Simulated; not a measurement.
# BiRhF6, a composed functional: a self-consistent calculation at fixed positions

Program: an electronic-structure code (development build), plane waves with its own PAW datasets. The cell is a known structure type with other elements put in, then strained and with its atoms displaced. It was generated, and needn't be a real material.

## Input

Lengths are in Å, energies in eV and positions fractional. Keys for the starting density, mixing and convergence are left out.

```yaml
crystal:
  lattice:
    - [2.451284, 4.465911, -0.049147]
    - [-2.648804, 4.57995, 0.013972]
    - [0.009303, -3.033474, 4.796207]
  atoms:
    - { symbol: Bi, position: [0.442994, 0.503382, 0.48223] }
    - { symbol: Rh, position: [0.991704, 0.99531, 0.990966] }
    - { symbol: F, position: [0.243286, 0.669631, 0.795591] }
    - { symbol: F, position: [0.893594, 0.247456, 0.76409] }
    - { symbol: F, position: [0.63823, 0.881953, 0.719846] }
    - { symbol: F, position: [0.753521, 0.35151, 0.24282] }
    - { symbol: F, position: [0.099508, 0.762085, 0.23874] }
    - { symbol: F, position: [0.371313, 0.089504, 0.238139] }
kpoints:
  mp_grid: { grid: [4, 4, 4], shift: [0.0, 0.5, 0.0] }
magnetization:
  spin_polarized: false
scf:
  occupations: { method: fermi_dirac }
  lower_state_search: "off"
hamiltonian:
  pseudopotentials: { kind: paw }
  xc:
    exchange: { pbe: { weight: 1.0, kappa: 0.852, mu: 0.2227 } }
    correlation: { pbe: { weight: 1.0, beta: 0.0751 } }
basis:
  ecutwfc: 420
```

## Result

- Free energy: -23648.5728 eV per cell, -2956.0716 eV per atom (its zero depends on the PAW datasets)
- Energy extrapolated to zero smearing: -23648.5726 eV per cell
- Valence electrons: 74
- k-points at the start of the run: 32
- Spin: not polarised

Electrons near each atom are the smooth valence density's integral over a sphere (radii in Å: Bi 1.40, Rh 1.40, F 0.96). The spheres may overlap, only waves up to 11 Å⁻¹ are summed, and the values aren't ionic charges.

| Atom | Electrons |
|---|---|
| Bi 1 | 13.02 |
| Rh 2 | 17.23 |
| F 3 | 6.89 |
| F 4 | 6.72 |
| F 5 | 6.76 |
| F 6 | 6.76 |
| F 7 | 6.81 |
| F 8 | 6.78 |

Long-wave Fourier components of the smooth valence density, as its integral over the cell times exp(-iG·r), in electrons:

| h k l | d, Å | Re | Im |
|---|---|---|---|
| 0 0 1 | 4.783 | 5.14 | -0.77 |
| 0 1 0 | 4.338 | 6.46 | 1.87 |
| 1 1 -1 | 4.321 | 5.72 | -1.64 |
| 1 0 0 | 4.140 | 5.32 | -2.31 |
| 1 1 0 | 3.809 | 27.0 | 2.77 |
| 0 1 -1 | 3.798 | 25.4 | -1.16 |
| 1 0 -1 | 3.766 | 27.0 | -0.55 |
| 0 1 1 | 2.835 | 11.6 | 1.41 |
| 1 1 -2 | 2.822 | 13.1 | -2.72 |
| 1 0 1 | 2.736 | 13.4 | 2.34 |
| 1 2 -1 | 2.645 | 7.05 | 2.07 |
| 1 -1 0 | 2.548 | 0.37 | 1.79 |
| 2 1 -1 | 2.545 | -2.48 | 4.69 |
| 1 0 -2 | 2.425 | -2.05 | -4.05 |

This state isn't known to be the ground state.
